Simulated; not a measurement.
# AlAs, PBE: a self-consistent calculation at fixed positions

Program: an electronic-structure code (development build), plane waves with its own PAW datasets. The cell is disordered. It was generated, and needn't be a real material.

## Input

Lengths are in Å, energies in eV and positions fractional. Keys for the starting density, mixing and convergence are left out.

```yaml
crystal:
  lattice:
    - [3.672296, 0.765624, 0.249241]
    - [0.009659, 3.991106, 0.17042]
    - [0.208499, -0.066272, 3.366869]
  atoms:
    - { symbol: Al, position: [0.008152, 0.983225, 0.029678] }
    - { symbol: As, position: [0.6266, 0.545534, 0.562397] }
kpoints:
  mp_grid: { grid: [5, 5, 5], shift: [0.0, 0.0, 0.0] }
magnetization:
  spin_polarized: false
scf:
  occupations: { method: fermi_dirac, width: 0.0446 }
  lower_state_search: "off"
hamiltonian:
  pseudopotentials: { kind: paw }
  xc: pbe
basis:
  ecutwfc: 420
```

## Result

- Free energy: -5393.0236 eV per cell, -2696.5118 eV per atom (its zero depends on the PAW datasets)
- Energy extrapolated to zero smearing: -5393.0192 eV per cell
- Valence electrons: 18
- k-points at the start of the run: 63
- Spin: not polarised

Electrons near each atom are the smooth valence density's integral over a sphere (radii in Å: Al 1.40, As 1.40). The spheres may overlap, only waves up to 11 Å⁻¹ are summed, and the values aren't ionic charges.

| Atom | Electrons |
|---|---|
| Al 1 | 1.65 |
| As 2 | 13.74 |

Long-wave Fourier components of the smooth valence density, as its integral over the cell times exp(-iG·r), in electrons:

| h k l | d, Å | Re | Im |
|---|---|---|---|
| 0 1 0 | 3.907 | -10.1 | 3.40 |
| 1 0 0 | 3.650 | -6.98 | 7.99 |
| 0 0 1 | 3.349 | -9.26 | 3.98 |
| 1 1 0 | 2.995 | 5.11 | -8.77 |
| 1 0 1 | 2.630 | 3.58 | -8.47 |
| 0 1 -1 | 2.546 | 8.91 | 0.97 |
| 0 1 1 | 2.539 | 6.98 | -5.54 |
| 1 -1 0 | 2.428 | 7.44 | -4.12 |
| 1 1 1 | 2.348 | -0.76 | 8.23 |
| 1 0 -1 | 2.332 | 7.54 | -3.21 |
| 1 1 -1 | 2.132 | -5.90 | 4.75 |
| 1 -1 1 | 2.046 | -4.62 | 5.71 |
| 0 2 0 | 1.953 | 5.65 | -3.75 |
| 1 2 0 | 1.893 | -1.48 | 6.54 |

This state isn't known to be the ground state.
